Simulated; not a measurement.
# Tl2Se4Co4Ni, revPBE: a self-consistent calculation at fixed positions

Program: an electronic-structure code (development build), plane waves with its own PAW datasets. The cell is a crystal's, with a point defect. It was generated, and needn't be a real material.

## Input

Lengths are in Å, energies in eV and positions fractional. Keys for the starting density, mixing and convergence are left out.

```yaml
crystal:
  lattice:
    - [-0.125804, 7.868289, 0.002908]
    - [3.982761, -0.062902, -0.015063]
    - [1.986348, 1.933071, -6.537318]
  atoms:
    - { symbol: Tl, position: [0.995003, 0.981605, 0.026045] }
    - { symbol: Tl, position: [0.485996, 0.989402, 0.020158] }
    - { symbol: Se, position: [0.169584, 0.358675, 0.300097] }
    - { symbol: Se, position: [0.692017, 0.345008, 0.287965] }
    - { symbol: Se, position: [0.317932, 0.62014, 0.715063] }
    - { symbol: Se, position: [0.812141, 0.639346, 0.709592] }
    - { symbol: Co, position: [0.385258, 0.26535, 0.499507] }
    - { symbol: Co, position: [0.864206, 0.249825, 0.516295] }
    - { symbol: Co, position: [0.146341, 0.774737, 0.489902] }
    - { symbol: Co, position: [0.635299, 0.755798, 0.500214] }
    - { symbol: Ni, position: [0.406197, 0.796811, 0.364374] }
kpoints:
  mp_grid: { grid: [3, 5, 3], shift: [0.5, 0.0, 0.5] }
magnetization:
  spin_polarized: false
scf:
  occupations: { method: fermi_dirac }
  lower_state_search: "off"
hamiltonian:
  pseudopotentials: { kind: paw }
  xc: revpbe
basis:
  ecutwfc: 420
```

## Result

- Free energy: -71162.6383 eV per cell, -6469.3308 eV per atom (its zero depends on the PAW datasets)
- Energy extrapolated to zero smearing: -71162.4066 eV per cell
- Valence electrons: 176
- k-points at the start of the run: 23
- Spin: not polarised

Electrons near each atom are the smooth valence density's integral over a sphere (radii in Å: Tl 1.40, Se 1.40, Co 1.39, Ni 1.38). The spheres may overlap, only waves up to 11 Å⁻¹ are summed, and the values aren't ionic charges.

| Atom | Electrons |
|---|---|
| Tl 1 | 11.18 |
| Tl 2 | 11.36 |
| Se 3 | 15.19 |
| Se 4 | 15.16 |
| Se 5 | 15.25 |
| Se 6 | 15.18 |
| Co 7 | 17.21 |
| Co 8 | 16.78 |
| Co 9 | 17.22 |
| Co 10 | 16.95 |
| Ni 11 | 18.94 |

Long-wave Fourier components of the smooth valence density, as its integral over the cell times exp(-iG·r), in electrons:

| h k l | d, Å | Re | Im |
|---|---|---|---|
| 1 0 0 | 7.532 | -15.2 | -8.26 |
| 0 0 1 | 6.530 | -67.1 | -15.0 |
| 1 0 1 | 5.835 | 2.32 | 13.3 |
| 1 0 -1 | 4.353 | 17.4 | -3.20 |
| 0 1 1 | 3.817 | -2.60 | -14.9 |
| 0 1 0 | 3.800 | -9.00 | 14.0 |
| 2 0 0 | 3.766 | -15.6 | 15.5 |
| 2 0 1 | 3.765 | -0.23 | -14.4 |
| 1 -1 0 | 3.561 | -11.9 | 9.64 |
| 1 1 1 | 3.479 | -15.8 | 5.44 |
| 1 0 2 | 3.371 | 11.9 | -11.9 |
| 1 -1 -1 | 3.334 | 1.27 | -18.3 |
| 0 0 2 | 3.265 | 24.9 | 10.4 |
| 1 1 0 | 3.246 | 7.23 | -13.3 |

This state isn't known to be the ground state.
